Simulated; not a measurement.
# Cd16S15C, PBE: a self-consistent calculation at fixed positions

Program: an electronic-structure code (development build), plane waves with its own PAW datasets. The cell is a crystal's, with a point defect. It was generated, and needn't be a real material.

## Input

Lengths are in Å, energies in eV and positions fractional. Keys for the starting density, mixing and convergence are left out.

```yaml
crystal:
  lattice:
    - [-5.80011709, 5.80011709, 5.80011709]
    - [5.80011709, -5.80011709, 5.80011709]
    - [5.80011709, 5.80011709, -5.80011709]
  atoms:
    - { symbol: Cd, position: [0.0, 0.0, 0.009452904] }
    - { symbol: Cd, position: [0.0, 0.259452904, 0.75] }
    - { symbol: Cd, position: [0.0, 0.5, 0.5] }
    - { symbol: Cd, position: [0.0, 0.75, 0.25] }
    - { symbol: Cd, position: [0.259452904, 0.0, 0.75] }
    - { symbol: Cd, position: [0.25, 0.25, 0.5] }
    - { symbol: Cd, position: [0.25, 0.5, 0.25] }
    - { symbol: Cd, position: [0.25, 0.75, 0.0] }
    - { symbol: Cd, position: [0.5, 0.0, 0.5] }
    - { symbol: Cd, position: [0.5, 0.25, 0.25] }
    - { symbol: Cd, position: [0.5, 0.5, 0.0] }
    - { symbol: Cd, position: [0.5, 0.75, 0.75] }
    - { symbol: Cd, position: [0.75, 0.0, 0.25] }
    - { symbol: Cd, position: [0.75, 0.25, 0.0] }
    - { symbol: Cd, position: [0.75, 0.5, 0.75] }
    - { symbol: Cd, position: [0.740547096, 0.740547096, 0.490547096] }
    - { symbol: S, position: [0.25, 0.25, 0.25] }
    - { symbol: S, position: [0.25, 0.5, 0.0] }
    - { symbol: S, position: [0.25, 0.75, 0.75] }
    - { symbol: S, position: [0.25, 0.0, 0.5] }
    - { symbol: S, position: [0.5, 0.25, 0.0] }
    - { symbol: S, position: [0.5, 0.5, 0.75] }
    - { symbol: S, position: [0.5, 0.75, 0.5] }
    - { symbol: S, position: [0.5, 0.0, 0.25] }
    - { symbol: S, position: [0.75, 0.25, 0.75] }
    - { symbol: S, position: [0.75, 0.5, 0.5] }
    - { symbol: S, position: [0.75, 0.75, 0.25] }
    - { symbol: S, position: [0.75, 0.0, 0.0] }
    - { symbol: S, position: [0.0, 0.25, 0.5] }
    - { symbol: S, position: [0.0, 0.5, 0.25] }
    - { symbol: S, position: [0.0, 0.75, 0.0] }
    - { symbol: C, position: [0.0, 0.0, 0.75], spin: 2.0 }
kpoints:
  mp_grid: { grid: [3, 3, 3], shift: [0.0, 0.0, 0.0] }
magnetization:
  spin_polarized: true
scf:
  occupations: { method: fermi_dirac }
hamiltonian:
  pseudopotentials: { kind: paw }
  xc: pbe
basis:
  ecutwfc: 420
```

## Result

- Free energy: -145866.3207 eV per cell, -4558.3225 eV per atom (its zero depends on the PAW datasets)
- Energy extrapolated to zero smearing: -145866.2321 eV per cell
- Valence electrons: 414
- k-points at the start of the run: 4
- Spin: collinear

Electrons near each atom are the smooth valence density's integral over a sphere (radii in Å: Cd 1.40, S 1.32, C 1.06). The spheres may overlap, only waves up to 11 Å⁻¹ are summed, and the values aren't ionic charges. The spin moments are the program's own, from other spheres that don't overlap.

| Atom | Electrons | Spin moment, μB |
|---|---|---|
| Cd 1 | 18.77 | 0.02 |
| Cd 2 | 18.77 | 0.02 |
| Cd 3 | 18.81 | 0.00 |
| Cd 4 | 18.81 | 0.00 |
| Cd 5 | 18.77 | 0.02 |
| Cd 6 | 18.81 | 0.00 |
| Cd 7 | 18.81 | 0.00 |
| Cd 8 | 18.81 | 0.00 |
| Cd 9 | 18.81 | 0.00 |
| Cd 10 | 18.81 | 0.00 |
| Cd 11 | 18.81 | 0.00 |
| Cd 12 | 18.81 | 0.00 |
| Cd 13 | 18.81 | 0.00 |
| Cd 14 | 18.81 | 0.00 |
| Cd 15 | 18.81 | 0.00 |
| Cd 16 | 18.77 | 0.02 |
| S 17 | 5.41 | 0.01 |
| S 18 | 5.41 | 0.01 |
| S 19 | 5.41 | 0.01 |
| S 20 | 5.41 | 0.01 |
| S 21 | 5.41 | 0.01 |
| S 22 | 5.41 | 0.01 |
| S 23 | 5.41 | 0.01 |
| S 24 | 5.41 | 0.01 |
| S 25 | 5.41 | 0.01 |
| S 26 | 5.41 | 0.01 |
| S 27 | 5.41 | 0.01 |
| S 28 | 5.41 | 0.01 |
| S 29 | 5.41 | 0.01 |
| S 30 | 5.41 | 0.01 |
| S 31 | 5.41 | 0.01 |
| C 32 | 3.18 | 1.18 |

Long-wave Fourier components of the smooth valence density, as its integral over the cell times exp(-iG·r), in electrons:

| h k l | d, Å | Re | Im |
|---|---|---|---|
| 0 0 1 | 8.203 | 0.00 | -3.83 |
| 0 1 0 | 8.203 | -3.83 | 0.00 |
| 0 1 -1 | 8.203 | 0.00 | 3.83 |
| 1 0 0 | 8.203 | -3.83 | 0.00 |
| 1 0 -1 | 8.203 | 0.00 | 3.83 |
| 1 -1 0 | 8.203 | -3.83 | 0.00 |
| 1 1 -1 | 5.800 | 0.00 | 5.47 |
| 1 -1 1 | 5.800 | 0.00 | -5.47 |
| 1 -1 -1 | 5.800 | 0.00 | 5.47 |
| 0 1 1 | 4.736 | 1.91 | -2.95 |
| 0 1 -2 | 4.736 | 2.95 | 1.91 |
| 1 0 1 | 4.736 | 1.91 | -2.95 |
| 1 0 -2 | 4.736 | 2.95 | 1.91 |
| 1 -2 0 | 4.736 | -2.95 | -1.91 |

This state isn't known to be the ground state.
